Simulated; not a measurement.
# BTa, a composed functional: a self-consistent calculation at fixed positions

Program: an electronic-structure code (development build), plane waves with its own PAW datasets. The cell is a known structure type with other elements put in, then strained and with its atoms displaced. It was generated, and needn't be a real material.

## Input

Lengths are in Å, energies in eV and positions fractional. Keys for the starting density, mixing and convergence are left out.

```yaml
crystal:
  lattice:
    - [2.568791, -0.007474, -0.017744]
    - [-0.007474, 2.607654, -0.014261]
    - [-0.023782, -0.019114, 3.453504]
  atoms:
    - { symbol: B, position: [0.461845, 0.515877, 0.502391] }
    - { symbol: Ta, position: [0.910854, 0.090194, 0.002894] }
kpoints:
  mp_grid: { grid: [7, 7, 5], shift: [0.0, 0.5, 0.5] }
magnetization:
  spin_polarized: false
scf:
  occupations: { method: fermi_dirac }
  lower_state_search: "off"
hamiltonian:
  pseudopotentials: { kind: paw }
  xc:
    exchange: { pbe: { weight: 1.0, kappa: 0.634, mu: 0.1711 } }
    correlation: pbesol
basis:
  ecutwfc: 420
```

## Result

- Free energy: -10026.6493 eV per cell, -5013.3247 eV per atom (its zero depends on the PAW datasets)
- Energy extrapolated to zero smearing: -10026.6337 eV per cell
- Valence electrons: 16
- k-points at the start of the run: 123
- Spin: not polarised

Electrons near each atom are the smooth valence density's integral over a sphere (radii in Å: B 1.15, Ta 1.40). The spheres may overlap, only waves up to 11 Å⁻¹ are summed, and the values aren't ionic charges.

| Atom | Electrons |
|---|---|
| B 1 | 2.83 |
| Ta 2 | 11.81 |

Long-wave Fourier components of the smooth valence density, as the integral over the cell of the density times exp(-iG·r), in electrons:

| h k l | d, Å | Re | Im |
|---|---|---|---|
| 0 0 1 | 3.453 | 6.07 | -0.12 |
| 0 1 0 | 2.607 | 3.51 | -2.89 |
| 1 0 0 | 2.569 | 3.49 | 2.63 |
| 0 1 -1 | 2.092 | 3.79 | -2.00 |
| 1 0 -1 | 2.075 | 3.64 | 2.15 |
| 0 1 1 | 2.070 | 3.61 | -2.08 |
| 1 0 1 | 2.047 | 3.59 | 1.96 |
| 1 -1 0 | 1.835 | 1.51 | 2.54 |
| 1 1 0 | 1.825 | 3.02 | 0.04 |
| 0 0 2 | 1.726 | 2.66 | -0.10 |
| 1 1 -1 | 1.625 | 1.87 | 0.00 |
| 1 -1 -1 | 1.622 | 0.72 | 1.77 |
| 1 -1 1 | 1.619 | 0.79 | 1.73 |
| 1 1 1 | 1.602 | 1.81 | -0.06 |

This state isn't known to be the ground state.
